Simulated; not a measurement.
# LaS, PBE: a self-consistent calculation at fixed positions

Program: an electronic-structure code (development build), plane waves with its own PAW datasets. The cell matches entry 1538732 of the Crystallography Open Database, at 1.023 times its volume per atom.

## Input

Lengths are in Å, energies in eV and positions fractional. Keys for the starting density, mixing and convergence are left out.

```yaml
crystal:
  lattice:
    - [0.0, 2.91632, 2.91632]
    - [2.91632, 0.0, 2.91632]
    - [2.91632, 2.91632, 0.0]
  atoms:
    - { symbol: La, position: [0.0, 0.0, 0.0] }
    - { symbol: S, position: [0.5, 0.5, 0.5] }
kpoints:
  mp_grid: { grid: [5, 5, 5], shift: [0.0, 0.0, 0.0] }
magnetization:
  spin_polarized: false
scf:
  occupations: { method: fermi_dirac }
  lower_state_search: "off"
hamiltonian:
  pseudopotentials: { kind: paw }
  xc: pbe
basis:
  ecutwfc: 420
```

## Result

- Free energy: -7156.5259 eV per cell, -3578.2629 eV per atom (its zero depends on the PAW datasets)
- Energy extrapolated to zero smearing: -7156.5078 eV per cell
- Valence electrons: 17
- k-points at the start of the run: 10
- Spin: not polarised

Electrons near each atom are the smooth valence density's integral over a sphere (radii in Å: La 1.40, S 1.32). The spheres may overlap, only waves up to 11 Å⁻¹ are summed, and the values aren't ionic charges.

| Atom | Electrons |
|---|---|
| La 1 | 8.27 |
| S 2 | 5.46 |

Long-wave Fourier components of the smooth valence density, as its integral over the cell times exp(-iG·r), in electrons:

| h k l | d, Å | Re | Im |
|---|---|---|---|
| 0 0 1 | 3.368 | 1.62 | 0.00 |
| 0 1 0 | 3.368 | 1.62 | 0.00 |
| 1 0 0 | 3.368 | 1.62 | 0.00 |
| 1 1 1 | 3.368 | 1.62 | 0.00 |
| 0 1 1 | 2.916 | 6.34 | 0.00 |
| 1 0 1 | 2.916 | 6.34 | 0.00 |
| 1 1 0 | 2.916 | 6.34 | 0.00 |
| 0 1 -1 | 2.062 | 2.51 | 0.00 |
| 1 0 -1 | 2.062 | 2.51 | 0.00 |
| 1 1 2 | 2.062 | 2.51 | 0.00 |
| 1 2 1 | 2.062 | 2.51 | 0.00 |
| 1 -1 0 | 2.062 | 2.51 | 0.00 |
| 2 1 1 | 2.062 | 2.51 | 0.00 |
| 0 1 2 | 1.759 | 0.45 | 0.00 |

This state isn't known to be the ground state.
